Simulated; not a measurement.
# Ta2Se4V2, a composed functional: a self-consistent calculation at fixed positions

Program: an electronic-structure code (development build), plane waves with its own PAW datasets. The cell is a known structure type with other elements put in, at an estimated volume. It was generated, and needn't be a real material.

## Input

Lengths are in Å, energies in eV and positions fractional. Keys for the starting density, mixing and convergence are left out.

```yaml
crystal:
  lattice:
    - [1.65423377, 2.86521427, 0.0]
    - [-1.65423377, 2.86521427, 0.0]
    - [0.0, 0.0, 17.44910034]
  atoms:
    - { symbol: Ta, position: [0.3333, 0.3334, 0.25] }
    - { symbol: Ta, position: [0.6666, 0.6667, 0.75] }
    - { symbol: Se, position: [0.0, 0.0, 0.1606] }
    - { symbol: Se, position: [0.0, 0.0, 0.6606] }
    - { symbol: Se, position: [0.0, 0.0, 0.3394] }
    - { symbol: Se, position: [0.0, 0.0, 0.8394] }
    - { symbol: V, position: [0.0, 0.0, 0.0] }
    - { symbol: V, position: [0.0, 0.0, 0.5] }
kpoints:
  mp_grid: { grid: [6, 6, 1], shift: [0.0, 0.0, 0.5] }
magnetization:
  spin_polarized: false
scf:
  occupations: { method: fermi_dirac }
  lower_state_search: "off"
hamiltonian:
  pseudopotentials: { kind: paw }
  xc: { exchange: rpw86, correlation: none }
basis:
  ecutwfc: 420
```

## Result

- Free energy: -47407.4637 eV per cell, -5925.9330 eV per atom (its zero depends on the PAW datasets)
- Energy extrapolated to zero smearing: -47407.2663 eV per cell
- Valence electrons: 116
- k-points at the start of the run: 13
- Spin: not polarised

Electrons near each atom are the smooth valence density's integral over a sphere (radii in Å: Ta 1.40, Se 1.40, V 1.40). The spheres may overlap, only waves up to 11 Å⁻¹ are summed, and the values aren't ionic charges.

| Atom | Electrons |
|---|---|
| Ta 1 | 11.70 |
| Ta 2 | 11.70 |
| Se 3 | 15.51 |
| Se 4 | 15.51 |
| Se 5 | 15.51 |
| Se 6 | 15.51 |
| V 7 | 11.61 |
| V 8 | 11.61 |

Long-wave Fourier components of the smooth valence density, as its integral over the cell times exp(-iG·r), in electrons:

| h k l | d, Å | Re | Im |
|---|---|---|---|
| 0 0 2 | 8.725 | -25.6 | 0.00 |
| 0 0 4 | 4.362 | 5.95 | 0.00 |
| 0 0 6 | 2.908 | 45.4 | 0.00 |
| 0 1 0 | 2.865 | 52.1 | 0.00 |
| 1 0 0 | 2.865 | 52.1 | 0.00 |
| 1 1 0 | 2.865 | 52.1 | 0.00 |
| 0 1 1 | 2.827 | -10.7 | 0.00 |
| 0 1 -1 | 2.827 | 10.7 | 0.00 |
| 1 0 1 | 2.827 | -10.7 | 0.00 |
| 1 0 -1 | 2.827 | 10.7 | 0.00 |
| 1 1 1 | 2.827 | 10.7 | 0.00 |
| 1 1 -1 | 2.827 | -10.7 | 0.00 |
| 0 1 2 | 2.722 | 3.48 | 0.00 |
| 0 1 -2 | 2.722 | 3.48 | 0.00 |

This state isn't known to be the ground state.
